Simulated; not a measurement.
# Pt2Cr2Pb2O2, a composed functional: a self-consistent calculation at fixed positions

Program: an electronic-structure code (development build), plane waves with its own PAW datasets. The cell is a known structure type with other elements put in, at an estimated volume. It was generated, and needn't be a real material.

## Input

Lengths are in Å, energies in eV and positions fractional. Keys for the starting density, mixing and convergence are left out.

```yaml
crystal:
  lattice:
    - [3.890312, 0.0, 0.0]
    - [0.0, 3.890312, 0.0]
    - [0.0, 0.0, 8.650774]
  atoms:
    - { symbol: Pt, position: [0.25, 0.25, 0.1365] }
    - { symbol: Pt, position: [0.75, 0.75, 0.8635] }
    - { symbol: Cr, position: [0.75, 0.25, 0.5] }
    - { symbol: Cr, position: [0.25, 0.75, 0.5] }
    - { symbol: Pb, position: [0.25, 0.25, 0.6625] }
    - { symbol: Pb, position: [0.75, 0.75, 0.3375] }
    - { symbol: O, position: [0.75, 0.25, 0.0] }
    - { symbol: O, position: [0.25, 0.75, 0.0] }
kpoints:
  mp_grid: { grid: [5, 5, 2], shift: [0.5, 0.5, 0.5] }
magnetization:
  spin_polarized: false
scf:
  occupations: { method: gaussian, width: 0.0418 }
  lower_state_search: "off"
hamiltonian:
  pseudopotentials: { kind: paw }
  xc: { exchange: pbe, correlation: lda }
basis:
  ecutwfc: 420
```

## Result

- Free energy: -57176.9263 eV per cell, -7147.1158 eV per atom (its zero depends on the PAW datasets)
- Energy extrapolated to zero smearing: -57176.9162 eV per cell
- Valence electrons: 104
- k-points at the start of the run: 6
- Spin: not polarised

Electrons near each atom are the smooth valence density's integral over a sphere (radii in Å: Pt 1.40, Cr 1.40, Pb 1.40, O 0.95). The spheres may overlap, only waves up to 11 Å⁻¹ are summed, and the values aren't ionic charges.

| Atom | Electrons |
|---|---|
| Pt 1 | 16.66 |
| Pt 2 | 16.66 |
| Cr 3 | 14.03 |
| Cr 4 | 14.03 |
| Pb 5 | 12.56 |
| Pb 6 | 12.56 |
| O 7 | 5.48 |
| O 8 | 5.48 |

Long-wave Fourier components of the smooth valence density, as its integral over the cell times exp(-iG·r), in electrons:

| h k l | d, Å | Re | Im |
|---|---|---|---|
| 0 0 1 | 8.651 | -6.26 | 0.00 |
| 0 0 2 | 4.325 | 20.0 | 0.00 |
| 0 1 1 | 3.548 | -3.94 | 0.00 |
| 0 1 -1 | 3.548 | 3.94 | 0.00 |
| 1 0 1 | 3.548 | -3.94 | 0.00 |
| 1 0 -1 | 3.548 | 3.94 | 0.00 |
| 0 1 2 | 2.893 | -33.6 | 0.00 |
| 0 1 -2 | 2.893 | 33.6 | 0.00 |
| 1 0 2 | 2.893 | -33.6 | 0.00 |
| 1 0 -2 | 2.893 | 33.6 | 0.00 |
| 0 0 3 | 2.884 | -13.1 | 0.00 |
| 1 1 0 | 2.751 | -7.42 | 0.00 |
| 1 -1 0 | 2.751 | 7.42 | 0.00 |
| 1 1 1 | 2.622 | -14.8 | 0.00 |

This state isn't known to be the ground state.
